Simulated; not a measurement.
# In2Tm2, r2SCAN: a self-consistent calculation at fixed positions

Program: an electronic-structure code (development build), plane waves with its own PAW datasets. The cell is a known structure type with other elements put in, then strained and with its atoms displaced. It was generated, and needn't be a real material.

## Input

Lengths are in Å, energies in eV and positions fractional. Keys for the starting density, mixing and convergence are left out.

```yaml
crystal:
  lattice:
    - [5.093263, 0.015661, 0.126437]
    - [0.015661, 5.024084, 0.033139]
    - [0.110474, 0.028955, 4.340413]
  atoms:
    - { symbol: In, position: [0.004532, 0.990186, 0.993848] }
    - { symbol: In, position: [0.494319, 0.507384, 0.005847] }
    - { symbol: Tm, position: [0.99648, 0.493301, 0.485155] }
    - { symbol: Tm, position: [0.492669, 0.992886, 0.49255] }
kpoints:
  mp_grid: { grid: [4, 4, 4], shift: [0.0, 0.5, 0.0] }
magnetization:
  spin_polarized: false
scf:
  occupations: { method: fermi_dirac }
  lower_state_search: standard
hamiltonian:
  pseudopotentials: { kind: paw }
  xc: r2scan
basis:
  ecutwfc: 500
```

## Result

- Free energy: -37070.0813 eV per cell, -9267.5203 eV per atom (its zero depends on the PAW datasets)
- Energy extrapolated to zero smearing: -37069.7747 eV per cell
- Valence electrons: 72
- k-points at the start of the run: 32
- Spin: not polarised

Electrons near each atom are the smooth valence density's integral over a sphere (radii in Å: In 1.40, Tm 1.40). The spheres may overlap, only waves up to 11 Å⁻¹ are summed, and the values aren't ionic charges.

| Atom | Electrons |
|---|---|
| In 1 | 11.49 |
| In 2 | 11.49 |
| Tm 3 | 20.83 |
| Tm 4 | 20.83 |

Long-wave Fourier components of the smooth valence density, as its integral over the cell times exp(-iG·r), in electrons:

| h k l | d, Å | Re | Im |
|---|---|---|---|
| 1 0 0 | 5.088 | 0.02 | -1.15 |
| 0 1 0 | 5.024 | -0.01 | 1.19 |
| 0 0 1 | 4.336 | -17.6 | -2.60 |
| 1 1 0 | 3.585 | -16.9 | -2.48 |
| 1 -1 0 | 3.565 | -17.0 | 0.25 |
| 1 0 1 | 3.385 | 0.04 | -0.27 |
| 0 1 1 | 3.304 | -0.09 | 2.22 |
| 0 1 -1 | 3.261 | -0.02 | -0.56 |
| 1 0 -1 | 3.221 | 0.04 | 0.04 |
| 1 1 1 | 2.826 | 44.4 | 4.65 |
| 1 -1 1 | 2.789 | 44.2 | 1.79 |
| 1 -1 -1 | 2.719 | 43.2 | -2.42 |
| 1 1 -1 | 2.704 | 43.2 | 0.36 |
| 2 0 0 | 2.544 | 41.3 | 2.04 |

This state isn't known to be the ground state.
